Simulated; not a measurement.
# Yb2Ni2Al3O, r2SCAN: a self-consistent calculation at fixed positions

Program: an electronic-structure code (development build), plane waves with its own PAW datasets. The cell is a crystal's, with a point defect. It was generated, and needn't be a real material.

## Input

Lengths are in Å, energies in eV and positions fractional. Keys for the starting density, mixing and convergence are left out.

```yaml
crystal:
  lattice:
    - [3.763711, -0.105351, -0.089062]
    - [2.010787, -4.89418, 0.03339]
    - [0.150428, 0.107541, -6.764284]
  atoms:
    - { symbol: Yb, position: [0.436316, 0.130736, 0.731381] }
    - { symbol: Yb, position: [0.542177, 0.897969, 0.207782] }
    - { symbol: Ni, position: [0.776422, 0.535374, 0.737609] }
    - { symbol: Ni, position: [0.287586, 0.389119, 0.264568] }
    - { symbol: Al, position: [0.129298, 0.711717, 0.953106] }
    - { symbol: O, position: [0.839005, 0.337056, 0.466187] }
    - { symbol: Al, position: [0.803344, 0.361964, 0.07596] }
    - { symbol: Al, position: [0.115195, 0.702389, 0.57009] }
kpoints:
  mp_grid: { grid: [5, 4, 3], shift: [0.0, 0.5, 0.0] }
magnetization:
  spin_polarized: false
scf:
  occupations: { method: fermi_dirac, width: 0.09 }
  lower_state_search: standard
hamiltonian:
  pseudopotentials: { kind: paw }
  xc: r2scan
basis:
  ecutwfc: 500
```

## Result

- Free energy: -41491.5604 eV per cell, -5186.4450 eV per atom (its zero depends on the PAW datasets)
- Energy extrapolated to zero smearing: -41491.4651 eV per cell
- Valence electrons: 99
- k-points at the start of the run: 30
- Spin: not polarised

Electrons near each atom are the smooth valence density's integral over a sphere (radii in Å: Yb 1.40, Ni 1.38, Al 1.40, O 0.95). The spheres may overlap, only waves up to 11 Å⁻¹ are summed, and the values aren't ionic charges.

| Atom | Electrons |
|---|---|
| Yb 1 | 22.19 |
| Yb 2 | 22.34 |
| Ni 3 | 18.17 |
| Ni 4 | 17.95 |
| Al 5 | 2.48 |
| O 6 | 5.50 |
| Al 7 | 2.54 |
| Al 8 | 2.46 |

Long-wave Fourier components of the smooth valence density, as its integral over the cell times exp(-iG·r), in electrons:

| h k l | d, Å | Re | Im |
|---|---|---|---|
| 0 0 1 | 6.756 | -3.05 | -0.01 |
| 0 1 0 | 4.834 | -2.68 | -12.1 |
| 0 1 -1 | 3.996 | -2.81 | 13.0 |
| 0 1 1 | 3.870 | 15.8 | 4.31 |
| 1 1 0 | 3.569 | -41.8 | -3.15 |
| 1 0 0 | 3.438 | -30.3 | 1.66 |
| 0 0 2 | 3.378 | -54.7 | -11.5 |
| 1 1 1 | 3.199 | 8.01 | 1.23 |
| 1 0 1 | 3.135 | -19.6 | 4.29 |
| 1 1 -1 | 3.115 | -14.0 | 0.71 |
| 1 0 -1 | 2.998 | 10.4 | -6.75 |
| 0 1 -2 | 2.814 | -6.32 | 15.0 |
| 0 1 2 | 2.726 | 4.64 | -3.88 |
| 1 2 0 | 2.516 | 1.82 | 6.90 |

This state isn't known to be the ground state.
